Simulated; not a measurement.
# HoNd, PBE: a self-consistent calculation at fixed positions

Program: an electronic-structure code (development build), plane waves with its own PAW datasets. The cell is a known structure type with other elements put in, then strained and with its atoms displaced. It was generated, and needn't be a real material.

## Input

Lengths are in Å, energies in eV and positions fractional. Keys for the starting density, mixing and convergence are left out.

```yaml
crystal:
  lattice:
    - [0.051904, 3.274043, 3.294241]
    - [3.267881, 0.053621, 3.292525]
    - [3.26481, 3.269255, 0.056693]
  atoms:
    - { symbol: Ho, position: [0.91384, 0.043599, 0.062606] }
    - { symbol: Nd, position: [0.504288, 0.492857, 0.529923] }
kpoints:
  mp_grid: { grid: [5, 5, 5], shift: [0.0, 0.5, 0.0] }
magnetization:
  spin_polarized: false
scf:
  occupations: { method: fermi_dirac }
  lower_state_search: "off"
hamiltonian:
  pseudopotentials: { kind: paw }
  xc: pbe
basis:
  ecutwfc: 420
```

## Result

- Free energy: -18645.4638 eV per cell, -9322.7319 eV per atom (its zero depends on the PAW datasets)
- Energy extrapolated to zero smearing: -18644.9095 eV per cell
- Valence electrons: 35
- k-points at the start of the run: 63
- Spin: not polarised

Electrons near each atom are the smooth valence density's integral over a sphere (radii in Å: Ho 1.40, Nd 1.40). The spheres may overlap, only waves up to 11 Å⁻¹ are summed, and the values aren't ionic charges.

| Atom | Electrons |
|---|---|
| Ho 1 | 19.05 |
| Nd 2 | 11.63 |

Long-wave Fourier components of the smooth valence density, as its integral over the cell times exp(-iG·r), in electrons:

| h k l | d, Å | Re | Im |
|---|---|---|---|
| 1 1 1 | 3.815 | 7.18 | -0.54 |
| 1 0 0 | 3.735 | 4.97 | 8.23 |
| 0 1 0 | 3.732 | 6.61 | -4.58 |
| 0 0 1 | 3.728 | 6.14 | -4.39 |
| 1 1 0 | 3.264 | 20.9 | 3.90 |
| 1 0 1 | 3.244 | 21.0 | 0.58 |
| 0 1 1 | 3.240 | 18.1 | -9.78 |
| 2 1 1 | 2.322 | 14.6 | 3.60 |
| 1 2 1 | 2.319 | 14.7 | -4.87 |
| 1 1 2 | 2.310 | 13.7 | -7.03 |
| 0 1 -1 | 2.281 | 15.1 | 2.31 |
| 1 0 -1 | 2.280 | 10.8 | 9.48 |
| 1 -1 0 | 2.276 | 11.8 | 7.62 |
| 2 2 1 | 1.988 | 6.17 | 1.79 |

This state isn't known to be the ground state.
